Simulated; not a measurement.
# Mn3ZnNi, a composed functional: a self-consistent calculation at fixed positions

Program: an electronic-structure code (development build), plane waves with its own PAW datasets. The cell is a known structure type with other elements put in, at an estimated volume. It was generated, and needn't be a real material.

## Input

Lengths are in Å, energies in eV and positions fractional. Keys for the starting density, mixing and convergence are left out.

```yaml
crystal:
  lattice:
    - [3.989246, 0.0, 0.0]
    - [0.0, 3.989246, 0.0]
    - [0.0, 0.0, 3.989246]
  atoms:
    - { symbol: Mn, position: [0.0, 0.5, 0.5] }
    - { symbol: Mn, position: [0.5, 0.0, 0.5] }
    - { symbol: Mn, position: [0.5, 0.5, 0.0] }
    - { symbol: Zn, position: [0.0, 0.0, 0.0] }
    - { symbol: Ni, position: [0.5, 0.5, 0.5] }
kpoints:
  mp_grid: { grid: [3, 3, 3], shift: [0, 0, 0] }
magnetization:
  spin_polarized: false
scf:
  occupations: { method: fermi_dirac }
hamiltonian:
  pseudopotentials: { kind: paw }
  xc:
    exchange: pbe
    correlation: pbe
    exx: { coeff: 0.145, omega: 0.313 }
basis:
  ecutwfc: 420
```

## Result

The hybrid ran on the mesh above. Its free energy and density were then corrected to a 5×5×5 mesh, by adding the change that a PBE run showed between the two meshes.

- Free energy: -20840.7724 eV per cell, -4168.1545 eV per atom (its zero depends on the PAW datasets)
- Valence electrons: 75
- k-points at the start of the run: 4
- Spin: not polarised

Electrons near each atom are the smooth valence density's integral over a sphere (radii in Å: Mn 1.40, Zn 1.40, Ni 1.38). The spheres may overlap, only waves up to 11 Å⁻¹ are summed, and the values aren't ionic charges.

| Atom | Electrons |
|---|---|
| Mn 1 | 15.28 |
| Mn 2 | 15.28 |
| Mn 3 | 15.28 |
| Zn 4 | 11.16 |
| Ni 5 | 20.27 |

Long-wave Fourier components of the smooth valence density, as its integral over the cell times exp(-iG·r), in electrons:

| h k l | d, Å | Re | Im |
|---|---|---|---|
| 0 0 1 | 3.989 | -17.6 | 0.00 |
| 0 1 0 | 3.989 | -17.6 | 0.00 |
| 1 0 0 | 3.989 | -17.6 | 0.00 |
| 0 1 1 | 2.821 | 11.3 | 0.00 |
| 0 1 -1 | 2.821 | 11.3 | 0.00 |
| 1 0 1 | 2.821 | 11.3 | 0.00 |
| 1 0 -1 | 2.821 | 11.3 | 0.00 |
| 1 1 0 | 2.821 | 11.3 | 0.00 |
| 1 -1 0 | 2.821 | 11.3 | 0.00 |
| 1 1 1 | 2.303 | 21.1 | 0.00 |
| 1 1 -1 | 2.303 | 21.1 | 0.00 |
| 1 -1 1 | 2.303 | 21.1 | 0.00 |
| 1 -1 -1 | 2.303 | 21.1 | 0.00 |
| 0 0 2 | 1.995 | 39.1 | 0.00 |

This state isn't known to be the ground state.
